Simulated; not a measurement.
# Ag4O2, LDA: a self-consistent calculation at fixed positions

Program: an electronic-structure code (development build), plane waves with its own PAW datasets. The cell matches entry 4318188 of the Crystallography Open Database, at 1.028 times its volume per atom.

## Input

Lengths are in Å, energies in eV and positions fractional. Keys for the starting density, mixing and convergence are left out.

```yaml
crystal:
  lattice:
    - [4.774597, 0.0, 0.0]
    - [0.0, 4.774597, 0.0]
    - [0.0, 0.0, 4.774597]
  atoms:
    - { symbol: Ag, position: [0.25, 0.25, 0.25] }
    - { symbol: Ag, position: [0.25, 0.75, 0.75] }
    - { symbol: Ag, position: [0.75, 0.75, 0.25] }
    - { symbol: Ag, position: [0.75, 0.25, 0.75] }
    - { symbol: O, position: [0.0, 0.0, 0.0] }
    - { symbol: O, position: [0.5, 0.5, 0.5] }
kpoints:
  mp_grid: { grid: [4, 4, 4], shift: [0.0, 0.0, 0.0] }
magnetization:
  spin_polarized: false
scf:
  occupations: { method: fermi_dirac }
  lower_state_search: "off"
hamiltonian:
  pseudopotentials: { kind: paw }
  xc: lda
basis:
  ecutwfc: 420
```

## Result

- Free energy: -30937.8640 eV per cell, -5156.3107 eV per atom (its zero depends on the PAW datasets)
- Energy extrapolated to zero smearing: -30937.8572 eV per cell
- Valence electrons: 88
- k-points at the start of the run: 10
- Spin: not polarised

Electrons near each atom are the smooth valence density's integral over a sphere (radii in Å: Ag 1.40, O 0.95). The spheres may overlap, only waves up to 11 Å⁻¹ are summed, and the values aren't ionic charges.

| Atom | Electrons |
|---|---|
| Ag 1 | 18.10 |
| Ag 2 | 18.10 |
| Ag 3 | 18.10 |
| Ag 4 | 18.10 |
| O 5 | 5.61 |
| O 6 | 5.61 |

Long-wave Fourier components of the smooth valence density, as its integral over the cell times exp(-iG·r), in electrons:

| h k l | d, Å | Re | Im |
|---|---|---|---|
| 0 1 1 | 3.376 | 9.34 | 0.00 |
| 0 1 -1 | 3.376 | 9.34 | 0.00 |
| 1 0 1 | 3.376 | 9.34 | 0.00 |
| 1 0 -1 | 3.376 | 9.34 | 0.00 |
| 1 1 0 | 3.376 | 9.34 | 0.00 |
| 1 -1 0 | 3.376 | 9.34 | 0.00 |
| 1 1 1 | 2.757 | 0.00 | 47.2 |
| 1 1 -1 | 2.757 | 0.00 | -47.2 |
| 1 -1 1 | 2.757 | 0.00 | -47.2 |
| 1 -1 -1 | 2.757 | 0.00 | 47.2 |
| 0 0 2 | 2.387 | -34.1 | 0.00 |
| 0 2 0 | 2.387 | -34.1 | 0.00 |
| 2 0 0 | 2.387 | -34.1 | 0.00 |
| 1 1 2 | 1.949 | 5.74 | 0.00 |

This state isn't known to be the ground state.
